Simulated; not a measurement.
# BrH3Ba2, PBE with spin-orbit coupling: a self-consistent calculation at fixed positions

Program: an electronic-structure code (development build), plane waves with its own PAW datasets. The cell is strained, with displaced atoms. It was generated, and needn't be a real material. It carries a charge of -1 e.

## Input

Lengths are in Å, energies in eV and positions fractional. Keys for the starting density, mixing and convergence are left out.

```yaml
crystal:
  lattice:
    - [2.213835, 3.817461, -0.045248]
    - [-2.155045, 3.783518, -0.014589]
    - [-0.05199, -0.058583, 7.359602]
  atoms:
    - { symbol: Br, position: [0.967508, 0.009611, 0.493204] }
    - { symbol: H, position: [0.33325, 0.335602, 0.153637] }
    - { symbol: H, position: [0.660495, 0.64593, 0.871358] }
    - { symbol: H, position: [0.997405, 0.990567, 0.990874] }
    - { symbol: Ba, position: [0.336398, 0.313077, 0.791946] }
    - { symbol: Ba, position: [0.678422, 0.6603, 0.212239] }
kpoints:
  mp_grid: { grid: [5, 5, 3], shift: [0.0, 0.0, 0.0] }
magnetization:
  noncollinear: true
  spin_orbit: true
scf:
  occupations: { method: cold, width: 0.2094 }
hamiltonian:
  pseudopotentials: { kind: paw_fr }
  xc: pbe
total_charge: -1
basis:
  ecutwfc: 420
```

## Result

- Free energy: -14736.1763 eV per cell, -2456.0294 eV per atom (its zero depends on the PAW datasets)
- Energy extrapolated to zero smearing: -14736.1682 eV per cell
- Valence electrons: 31
- k-points at the start of the run: 38
- Spin: spinor wavefunctions, with every site's spin moment under 0.01 μB

Electrons near each atom are the smooth valence density's integral over a sphere (radii in Å: Br 1.40, H 0.66, Ba 1.40). The spheres may overlap, only waves up to 11 Å⁻¹ are summed, and the values aren't ionic charges.

| Atom | Electrons |
|---|---|
| Br 1 | 6.20 |
| H 2 | 0.66 |
| H 3 | 0.66 |
| H 4 | 0.61 |
| Ba 5 | 7.47 |
| Ba 6 | 7.49 |

Long-wave Fourier components of the smooth valence density, as the integral over the cell of the density times exp(-iG·r), in electrons:

| h k l | d, Å | Re | Im |
|---|---|---|---|
| 0 0 1 | 7.358 | 0.24 | -0.36 |
| 1 0 0 | 3.812 | -0.80 | 1.06 |
| 1 1 0 | 3.800 | -1.41 | 0.37 |
| 0 1 0 | 3.762 | -0.64 | -0.62 |
| 0 0 2 | 3.679 | -3.82 | 0.72 |
| 1 0 -1 | 3.413 | -10.3 | -0.27 |
| 1 1 -1 | 3.398 | 1.27 | -0.33 |
| 1 0 1 | 3.358 | 1.86 | -1.06 |
| 0 1 1 | 3.356 | 1.81 | 0.64 |
| 1 1 1 | 3.355 | -9.51 | -0.70 |
| 0 1 -1 | 3.344 | -10.0 | -0.35 |
| 1 0 -2 | 2.674 | 4.30 | 0.41 |
| 1 1 -2 | 2.664 | 6.55 | 0.14 |
| 0 1 2 | 2.636 | 6.19 | 0.52 |

This state isn't known to be the ground state.
